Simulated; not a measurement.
# Pd6Mn2, PBE: a self-consistent calculation at fixed positions

Program: an electronic-structure code (development build), plane waves with its own PAW datasets. The cell matches entry 1523902 of the Crystallography Open Database, at 1.003 times its volume per atom.

## Input

Lengths are in Å, energies in eV and positions fractional. Keys for the starting density, mixing and convergence are left out.

```yaml
crystal:
  lattice:
    - [0.0, 3.916444, 0.0]
    - [3.916444, 0.0, 0.0]
    - [1.958222, 1.958222, -7.75482]
  atoms:
    - { symbol: Pd, position: [0.75, 0.25, 0.5] }
    - { symbol: Pd, position: [0.25, 0.75, 0.5] }
    - { symbol: Pd, position: [0.5, 0.0, 0.0] }
    - { symbol: Pd, position: [0.0, 0.5, 0.0] }
    - { symbol: Pd, position: [0.3745, 0.3745, 0.251] }
    - { symbol: Pd, position: [0.6255, 0.6255, 0.749] }
    - { symbol: Mn, position: [0.12465, 0.12465, 0.7507] }
    - { symbol: Mn, position: [0.87535, 0.87535, 0.2493] }
kpoints:
  mp_grid: { grid: [5, 5, 3], shift: [0.5, 0.5, 0.5] }
magnetization:
  spin_polarized: false
scf:
  occupations: { method: fermi_dirac }
  lower_state_search: "off"
hamiltonian:
  pseudopotentials: { kind: paw }
  xc: pbe
basis:
  ecutwfc: 420
```

## Result

- Free energy: -49633.3502 eV per cell, -6204.1688 eV per atom (its zero depends on the PAW datasets)
- Energy extrapolated to zero smearing: -49633.0574 eV per cell
- Valence electrons: 138
- k-points at the start of the run: 24
- Spin: not polarised

Electrons near each atom are the smooth valence density's integral over a sphere (radii in Å: Pd 1.40, Mn 1.40). The spheres may overlap, only waves up to 11 Å⁻¹ are summed, and the values aren't ionic charges.

| Atom | Electrons |
|---|---|
| Pd 1 | 17.34 |
| Pd 2 | 17.34 |
| Pd 3 | 17.34 |
| Pd 4 | 17.34 |
| Pd 5 | 17.35 |
| Pd 6 | 17.35 |
| Mn 7 | 14.31 |
| Mn 8 | 14.31 |

Long-wave Fourier components of the smooth valence density, as its integral over the cell times exp(-iG·r), in electrons:

| h k l | d, Å | Re | Im |
|---|---|---|---|
| 0 0 1 | 7.755 | -0.09 | 0.00 |
| 0 0 2 | 3.877 | 3.79 | 0.00 |
| 0 1 0 | 3.797 | -2.53 | 0.00 |
| 0 1 1 | 3.797 | -2.53 | 0.00 |
| 1 0 0 | 3.797 | -2.53 | 0.00 |
| 1 0 1 | 3.797 | -2.53 | 0.00 |
| 0 1 2 | 3.122 | 2.20 | 0.00 |
| 0 1 -1 | 3.122 | 2.20 | 0.00 |
| 1 0 2 | 3.122 | 2.20 | 0.00 |
| 1 0 -1 | 3.122 | 2.20 | 0.00 |
| 1 1 1 | 2.769 | -2.07 | 0.00 |
| 1 -1 0 | 2.769 | -2.06 | 0.00 |
| 1 1 0 | 2.608 | -0.05 | 0.00 |
| 1 1 2 | 2.608 | -0.05 | 0.00 |

This state isn't known to be the ground state.
